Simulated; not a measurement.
# K7F8, PBE: a self-consistent calculation at fixed positions

Program: an electronic-structure code (development build), plane waves with its own PAW datasets. The cell is a crystal's, with a point defect. It was generated, and needn't be a real material.

## Input

Lengths are in Å, energies in eV and positions fractional. Keys for the starting density, mixing and convergence are left out.

```yaml
crystal:
  lattice:
    - [0.0, 5.40406312, 5.40406312]
    - [5.40406312, 0.0, 5.40406312]
    - [5.40406312, 5.40406312, 0.0]
  atoms:
    - { symbol: K, position: [0.0, 0.0, 0.5] }
    - { symbol: K, position: [0.0, 0.5, 0.0] }
    - { symbol: K, position: [0.0, 0.5, 0.5] }
    - { symbol: K, position: [0.5, 0.0, 0.0] }
    - { symbol: K, position: [0.5, 0.0, 0.5] }
    - { symbol: K, position: [0.5, 0.5, 0.0] }
    - { symbol: K, position: [0.5, 0.5, 0.5] }
    - { symbol: F, position: [0.25, 0.25, 0.25] }
    - { symbol: F, position: [0.252022175, 0.252022175, 0.747977825], spin: 0.1667 }
    - { symbol: F, position: [0.252022175, 0.747977825, 0.252022175], spin: 0.1667 }
    - { symbol: F, position: [0.252022175, 0.747977825, 0.747977825], spin: 0.1667 }
    - { symbol: F, position: [0.747977825, 0.252022175, 0.252022175], spin: 0.1667 }
    - { symbol: F, position: [0.747977825, 0.252022175, 0.747977825], spin: 0.1667 }
    - { symbol: F, position: [0.747977825, 0.747977825, 0.252022175], spin: 0.1667 }
    - { symbol: F, position: [0.75, 0.75, 0.75] }
kpoints:
  mp_grid: { grid: [3, 3, 3], shift: [0.0, 0.0, 0.0] }
magnetization:
  spin_polarized: true
scf:
  occupations: { method: fermi_dirac, width: 0.0169 }
hamiltonian:
  pseudopotentials: { kind: paw }
  xc: pbe
basis:
  ecutwfc: 420
```

## Result

- Free energy: -17246.6748 eV per cell, -1149.7783 eV per atom (its zero depends on the PAW datasets)
- Energy extrapolated to zero smearing: -17246.6631 eV per cell
- Valence electrons: 119
- k-points at the start of the run: 4
- Spin: collinear
- Total spin moment of the cell: about 1.0 μB

Electrons near each atom are the smooth valence density's integral over a sphere (radii in Å: K 1.40, F 0.96). The spheres may overlap, only waves up to 11 Å⁻¹ are summed, and the values aren't ionic charges. The spin moments are the program's own, from other spheres that don't overlap.

| Atom | Electrons | Spin moment, μB |
|---|---|---|
| K 1 | 7.86 | 0.00 |
| K 2 | 7.86 | 0.00 |
| K 3 | 7.86 | 0.00 |
| K 4 | 7.86 | 0.00 |
| K 5 | 7.86 | 0.00 |
| K 6 | 7.86 | 0.00 |
| K 7 | 7.87 | 0.01 |
| F 8 | 6.67 | 0.03 |
| F 9 | 6.62 | 0.15 |
| F 10 | 6.62 | 0.15 |
| F 11 | 6.62 | 0.15 |
| F 12 | 6.62 | 0.15 |
| F 13 | 6.62 | 0.15 |
| F 14 | 6.62 | 0.15 |
| F 15 | 6.67 | 0.03 |

Long-wave Fourier components of the smooth valence density, as its integral over the cell times exp(-iG·r), in electrons:

| h k l | d, Å | Re | Im |
|---|---|---|---|
| 0 0 1 | 6.240 | -7.96 | 0.00 |
| 0 1 0 | 6.240 | -7.96 | 0.00 |
| 1 0 0 | 6.240 | -7.96 | 0.00 |
| 1 1 1 | 6.240 | -7.96 | 0.00 |
| 0 1 1 | 5.404 | -7.20 | 0.00 |
| 1 0 1 | 5.404 | -7.20 | 0.00 |
| 1 1 0 | 5.404 | -7.20 | 0.00 |
| 1 2 1 | 3.821 | -5.99 | 0.00 |
| 2 1 1 | 3.821 | -5.99 | 0.00 |
| 0 1 -1 | 3.821 | -5.99 | 0.00 |
| 1 0 -1 | 3.821 | -5.99 | 0.00 |
| 1 1 2 | 3.821 | -5.99 | 0.00 |
| 1 -1 0 | 3.821 | -5.99 | 0.00 |
| 1 1 -1 | 3.259 | -5.28 | 0.00 |

This state isn't known to be the ground state.
